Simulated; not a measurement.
# RuZr, LDA: a self-consistent calculation at fixed positions

Program: an electronic-structure code (development build), plane waves with its own PAW datasets. The cell is a known structure type with other elements put in, at an estimated volume. It was generated, and needn't be a real material.

## Input

Lengths are in Å, energies in eV and positions fractional. Keys for the starting density, mixing and convergence are left out.

```yaml
crystal:
  lattice:
    - [3.175, 0.0, 0.0]
    - [0.0, 3.175, 0.0]
    - [0.0, 0.0, 3.175]
  atoms:
    - { symbol: Ru, position: [0.5, 0.5, 0.5] }
    - { symbol: Zr, position: [0.0, 0.0, 0.0] }
kpoints:
  mp_grid: { grid: [6, 6, 6], shift: [0.5, 0.5, 0.5] }
magnetization:
  spin_polarized: false
scf:
  occupations: { method: fermi_dirac, width: 0.0957 }
  lower_state_search: "off"
hamiltonian:
  pseudopotentials: { kind: paw }
  xc: lda
basis:
  ecutwfc: 420
```

## Result

- Free energy: -9837.0610 eV per cell, -4918.5305 eV per atom (its zero depends on the PAW datasets)
- Energy extrapolated to zero smearing: -9837.0526 eV per cell
- Valence electrons: 28
- k-points at the start of the run: 10
- Spin: not polarised

Electrons near each atom are the smooth valence density's integral over a sphere (radii in Å: Ru 1.40, Zr 1.40). The spheres may overlap, only waves up to 11 Å⁻¹ are summed, and the values aren't ionic charges.

| Atom | Electrons |
|---|---|
| Ru 1 | 15.41 |
| Zr 2 | 10.40 |

Long-wave Fourier components of the smooth valence density, as its integral over the cell times exp(-iG·r), in electrons:

| h k l | d, Å | Re | Im |
|---|---|---|---|
| 0 0 1 | 3.175 | -3.84 | 0.00 |
| 0 1 0 | 3.175 | -3.84 | 0.00 |
| 1 0 0 | 3.175 | -3.84 | 0.00 |
| 0 1 1 | 2.245 | 10.8 | 0.00 |
| 0 1 -1 | 2.245 | 10.8 | 0.00 |
| 1 0 1 | 2.245 | 10.8 | 0.00 |
| 1 0 -1 | 2.245 | 10.8 | 0.00 |
| 1 1 0 | 2.245 | 10.8 | 0.00 |
| 1 -1 0 | 2.245 | 10.8 | 0.00 |
| 1 1 1 | 1.833 | -2.26 | 0.00 |
| 1 1 -1 | 1.833 | -2.26 | 0.00 |
| 1 -1 1 | 1.833 | -2.26 | 0.00 |
| 1 -1 -1 | 1.833 | -2.26 | 0.00 |
| 0 0 2 | 1.587 | 5.26 | 0.00 |

This state isn't known to be the ground state.
